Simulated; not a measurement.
# H2Cr, a composed functional: a self-consistent calculation at fixed positions

Program: an electronic-structure code (development build), plane waves with its own PAW datasets. The cell matches entry 4124683 of the Crystallography Open Database, at 1.024 times its volume per atom.

## Input

Lengths are in Å, energies in eV and positions fractional. Keys for the starting density, mixing and convergence are left out.

```yaml
crystal:
  lattice:
    - [0.0, 1.945517, 1.945517]
    - [1.945517, 0.0, 1.945517]
    - [1.945517, 1.945517, 0.0]
  atoms:
    - { symbol: H, position: [0.25, 0.25, 0.25] }
    - { symbol: H, position: [0.75, 0.75, 0.75] }
    - { symbol: Cr, position: [0.0, 0.0, 0.0] }
kpoints:
  mp_grid: { grid: [5, 5, 5], shift: [0, 0, 0] }
magnetization:
  spin_polarized: false
scf:
  occupations: { method: methfessel_paxton, width: 0.0703 }
hamiltonian:
  pseudopotentials: { kind: paw }
  xc:
    exchange: pbe
    correlation: pbe
    exx: { coeff: 0.498, omega: 0.16 }
basis:
  ecutwfc: 420
```

## Result

The hybrid ran on the mesh above. Its free energy and density were then corrected to a 8×8×8 mesh, by adding the change that a PBE run showed between the two meshes.

- Free energy: -3406.6250 eV per cell, -1135.5417 eV per atom (its zero depends on the PAW datasets)
- Valence electrons: 16
- k-points at the start of the run: 10
- Spin: not polarised

Electrons near each atom are the smooth valence density's integral over a sphere (radii in Å: H 0.66, Cr 1.40). The spheres may overlap, only waves up to 11 Å⁻¹ are summed, and the values aren't ionic charges.

| Atom | Electrons |
|---|---|
| H 1 | 0.88 |
| H 2 | 0.88 |
| Cr 3 | 14.57 |

Long-wave Fourier components of the smooth valence density, as its integral over the cell times exp(-iG·r), in electrons:

| h k l | d, Å | Re | Im |
|---|---|---|---|
| 0 0 1 | 2.247 | 7.42 | 0.00 |
| 0 1 0 | 2.247 | 7.42 | 0.00 |
| 1 0 0 | 2.247 | 7.42 | 0.00 |
| 1 1 1 | 2.247 | 7.42 | 0.00 |
| 0 1 1 | 1.946 | 5.56 | 0.00 |
| 1 0 1 | 1.946 | 5.56 | 0.00 |
| 1 1 0 | 1.946 | 5.56 | 0.00 |
| 1 2 1 | 1.376 | 4.29 | 0.00 |
| 2 1 1 | 1.376 | 4.29 | 0.00 |
| 0 1 -1 | 1.376 | 4.29 | 0.00 |
| 1 0 -1 | 1.376 | 4.29 | 0.00 |
| 1 1 2 | 1.376 | 4.29 | 0.00 |
| 1 -1 0 | 1.376 | 4.29 | 0.00 |
| 0 1 2 | 1.173 | 2.72 | 0.00 |

This state isn't known to be the ground state.
